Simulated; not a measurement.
# Ca2Cu4O6, PBE +U: a self-consistent calculation at fixed positions

Program: an electronic-structure code (development build), plane waves with its own PAW datasets. The cell matches entry 2002243 of the Crystallography Open Database, at 0.962 times its volume per atom.

## Input

Lengths are in Å, energies in eV and positions fractional. Keys for the starting density, mixing and convergence are left out.

```yaml
crystal:
  lattice:
    - [9.72278729, 0.0, 0.0]
    - [0.0, 4.05691937, 0.0]
    - [0.0, 0.0, 3.42518496]
  atoms:
    - { symbol: Ca, position: [0.25, 0.25, 0.3433] }
    - { symbol: Ca, position: [0.75, 0.75, 0.6567] }
    - { symbol: Cu, position: [0.084, 0.75, 0.8466], spin: 1.0 }
    - { symbol: Cu, position: [0.416, 0.75, 0.8466], spin: 1.0 }
    - { symbol: Cu, position: [0.584, 0.25, 0.1534], spin: 1.0 }
    - { symbol: Cu, position: [0.916, 0.25, 0.1534], spin: 1.0 }
    - { symbol: O, position: [0.079, 0.25, 0.871] }
    - { symbol: O, position: [0.421, 0.25, 0.871] }
    - { symbol: O, position: [0.579, 0.75, 0.129] }
    - { symbol: O, position: [0.921, 0.75, 0.129] }
    - { symbol: O, position: [0.25, 0.75, 0.585] }
    - { symbol: O, position: [0.75, 0.25, 0.415] }
kpoints:
  mp_grid: { grid: [2, 5, 5], shift: [0.5, 0.0, 0.0] }
magnetization:
  spin_polarized: true
scf:
  occupations: { method: fermi_dirac, width: 0.0139 }
hamiltonian:
  pseudopotentials: { kind: paw }
  xc: pbe
  hubbard:
    projectors: all-electron-ortho-atomic
    sites: [{ species: Cu, l: d, u_eff: 5.15 }]
basis:
  ecutwfc: 420
```

## Result

- Free energy: -33535.5236 eV per cell, -2794.6270 eV per atom (its zero depends on the PAW datasets)
- Energy extrapolated to zero smearing: -33535.5233 eV per cell
- Valence electrons: 132
- k-points at the start of the run: 9
- Spin: collinear
- Total spin moment of the cell: about 2.4 μB

Electrons near each atom are the smooth valence density's integral over a sphere (radii in Å: Ca 1.40, Cu 1.40, O 0.95). The spheres may overlap, only waves up to 11 Å⁻¹ are summed, and the values aren't ionic charges. The spin moments are the program's own, from other spheres that don't overlap.

| Atom | Electrons | Spin moment, μB |
|---|---|---|
| Ca 1 | 8.85 | 0.00 |
| Ca 2 | 8.85 | 0.00 |
| Cu 3 | 19.25 | 0.39 |
| Cu 4 | 19.25 | 0.39 |
| Cu 5 | 19.25 | 0.39 |
| Cu 6 | 19.25 | 0.39 |
| O 7 | 5.68 | 0.14 |
| O 8 | 5.68 | 0.14 |
| O 9 | 5.68 | 0.14 |
| O 10 | 5.68 | 0.14 |
| O 11 | 5.76 | 0.07 |
| O 12 | 5.76 | 0.07 |

Long-wave Fourier components of the smooth valence density, as its integral over the cell times exp(-iG·r), in electrons:

| h k l | d, Å | Re | Im |
|---|---|---|---|
| 2 0 0 | 4.861 | 18.8 | 0.00 |
| 1 1 0 | 3.744 | 18.9 | 0.00 |
| 1 -1 0 | 3.744 | -18.9 | 0.00 |
| 0 0 1 | 3.425 | 32.7 | 0.00 |
| 1 0 1 | 3.231 | 25.9 | 0.00 |
| 1 0 -1 | 3.231 | -25.9 | 0.00 |
| 2 0 1 | 2.800 | 35.5 | 0.00 |
| 2 0 -1 | 2.800 | 35.5 | 0.00 |
| 0 1 1 | 2.617 | -45.2 | 0.00 |
| 0 1 -1 | 2.617 | 45.2 | 0.00 |
| 3 1 0 | 2.532 | 39.3 | 0.00 |
| 3 -1 0 | 2.532 | -39.3 | 0.00 |
| 1 1 1 | 2.527 | 8.66 | 0.00 |
| 1 1 -1 | 2.527 | 8.66 | 0.00 |

This state isn't known to be the ground state.
